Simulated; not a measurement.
# Mo4Si8, PBE: a self-consistent calculation at fixed positions

Program: an electronic-structure code (development build), plane waves with its own PAW datasets. The cell is disordered. It was generated, and needn't be a real material.

## Input

Lengths are in Å, energies in eV and positions fractional. Keys for the starting density, mixing and convergence are left out.

```yaml
crystal:
  lattice:
    - [5.89844, 1.177604, 0.249795]
    - [-0.922279, 5.137743, -1.386348]
    - [0.355791, 0.415333, 6.073629]
  atoms:
    - { symbol: Mo, position: [0.874356, 0.284855, 0.656993] }
    - { symbol: Mo, position: [0.611425, 0.936247, 0.406687] }
    - { symbol: Mo, position: [0.364998, 0.236515, 0.186161] }
    - { symbol: Mo, position: [0.443194, 0.470279, 0.628734] }
    - { symbol: Si, position: [0.95004, 0.693972, 0.182282] }
    - { symbol: Si, position: [0.979989, 0.061031, 0.057465] }
    - { symbol: Si, position: [0.627891, 0.572148, 0.01351] }
    - { symbol: Si, position: [0.248234, 0.705967, 0.374695] }
    - { symbol: Si, position: [0.292216, 0.784498, 0.994333] }
    - { symbol: Si, position: [0.611704, 0.961807, 0.837279] }
    - { symbol: Si, position: [0.144137, 0.390288, 0.924693] }
    - { symbol: Si, position: [0.751563, 0.373495, 0.289756] }
kpoints:
  mp_grid: { grid: [3, 4, 3], shift: [0.5, 0.5, 0.5] }
magnetization:
  spin_polarized: false
scf:
  occupations: { method: fermi_dirac, width: 0.0116 }
  lower_state_search: "off"
hamiltonian:
  pseudopotentials: { kind: paw }
  xc: pbe
basis:
  ecutwfc: 420
```

## Result

- Free energy: -24903.2589 eV per cell, -2075.2716 eV per atom (its zero depends on the PAW datasets)
- Energy extrapolated to zero smearing: -24903.2579 eV per cell
- Valence electrons: 88
- k-points at the start of the run: 18
- Spin: not polarised

Electrons near each atom are the smooth valence density's integral over a sphere (radii in Å: Mo 1.40, Si 1.40). The spheres may overlap, only waves up to 11 Å⁻¹ are summed, and the values aren't ionic charges.

| Atom | Electrons |
|---|---|
| Mo 1 | 12.61 |
| Mo 2 | 12.71 |
| Mo 3 | 12.89 |
| Mo 4 | 12.72 |
| Si 5 | 4.35 |
| Si 6 | 3.86 |
| Si 7 | 3.85 |
| Si 8 | 3.64 |
| Si 9 | 4.18 |
| Si 10 | 3.48 |
| Si 11 | 4.18 |
| Si 12 | 3.99 |

Long-wave Fourier components of the smooth valence density, as its integral over the cell times exp(-iG·r), in electrons:

| h k l | d, Å | Re | Im |
|---|---|---|---|
| 1 0 0 | 5.979 | -17.2 | 3.13 |
| 0 0 1 | 5.934 | -8.91 | -3.91 |
| 0 1 0 | 5.288 | -4.60 | -15.3 |
| 1 0 1 | 4.479 | 1.97 | -3.77 |
| 0 1 -1 | 4.418 | -3.21 | 12.8 |
| 1 1 0 | 4.024 | -0.97 | 4.37 |
| 1 0 -1 | 3.987 | 13.0 | -15.7 |
| 1 -1 0 | 3.901 | 0.77 | 9.41 |
| 1 -1 1 | 3.660 | -4.74 | -14.1 |
| 0 1 1 | 3.601 | 4.50 | -10.8 |
| 1 1 -1 | 3.456 | -12.8 | -17.7 |
| 1 1 1 | 3.218 | 4.28 | 15.9 |
| 2 0 0 | 2.990 | 4.74 | 11.1 |
| 1 -1 -1 | 2.967 | 12.8 | -7.49 |

This state isn't known to be the ground state.
